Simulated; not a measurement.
# Sb3CuHf2, r2SCAN: a self-consistent calculation at fixed positions

Program: an electronic-structure code (development build), plane waves with its own PAW datasets. The cell is strained, with displaced atoms. It was generated, and needn't be a real material.

## Input

Lengths are in Å, energies in eV and positions fractional. Keys for the starting density, mixing and convergence are left out.

```yaml
crystal:
  lattice:
    - [3.997749, 0.010843, -0.115867]
    - [0.010843, 4.064064, 0.10368]
    - [-0.253937, 0.227228, 8.591226]
  atoms:
    - { symbol: Sb, position: [0.463029, 0.498546, 0.005752] }
    - { symbol: Cu, position: [0.98269, 0.988791, 0.985516] }
    - { symbol: Hf, position: [0.951063, 0.505403, 0.717715] }
    - { symbol: Hf, position: [0.515115, 0.95675, 0.267786] }
    - { symbol: Sb, position: [0.972366, 0.515259, 0.379767] }
    - { symbol: Sb, position: [0.500215, 0.015018, 0.618363] }
kpoints:
  mp_grid: { grid: [5, 5, 2], shift: [0.5, 0.0, 0.5] }
magnetization:
  spin_polarized: false
scf:
  occupations: { method: gaussian, width: 0.0152 }
  lower_state_search: "off"
hamiltonian:
  pseudopotentials: { kind: paw }
  xc: r2scan
basis:
  ecutwfc: 500
```

## Result

- Free energy: -57596.1570 eV per cell, -9599.3595 eV per atom (its zero depends on the PAW datasets)
- Energy extrapolated to zero smearing: -57596.1568 eV per cell
- Valence electrons: 116
- k-points at the start of the run: 25
- Spin: not polarised

Electrons near each atom are the smooth valence density's integral over a sphere (radii in Å: Sb 1.40, Cu 1.40, Hf 1.40). The spheres may overlap, only waves up to 11 Å⁻¹ are summed, and the values aren't ionic charges.

| Atom | Electrons |
|---|---|
| Sb 1 | 13.14 |
| Cu 2 | 18.33 |
| Hf 3 | 23.85 |
| Hf 4 | 23.88 |
| Sb 5 | 13.32 |
| Sb 6 | 13.28 |

Long-wave Fourier components of the smooth valence density, as its integral over the cell times exp(-iG·r), in electrons:

| h k l | d, Å | Re | Im |
|---|---|---|---|
| 0 0 1 | 8.572 | 4.10 | 0.69 |
| 0 0 2 | 4.286 | -10.4 | -1.41 |
| 0 1 0 | 4.060 | 4.48 | 7.25 |
| 1 0 0 | 3.993 | 4.45 | 9.23 |
| 0 1 1 | 3.745 | 13.0 | -21.7 |
| 1 0 -1 | 3.703 | 7.13 | -28.7 |
| 0 1 -1 | 3.597 | 1.40 | 21.9 |
| 1 0 1 | 3.541 | 1.34 | 21.5 |
| 0 1 2 | 3.027 | 2.56 | -8.13 |
| 1 0 -2 | 3.011 | 7.32 | -17.5 |
| 0 1 -2 | 2.873 | 8.00 | -0.48 |
| 1 1 0 | 2.858 | -27.4 | -2.76 |
| 0 0 3 | 2.857 | 48.1 | 5.20 |
| 1 0 2 | 2.839 | 6.89 | 3.44 |

This state isn't known to be the ground state.
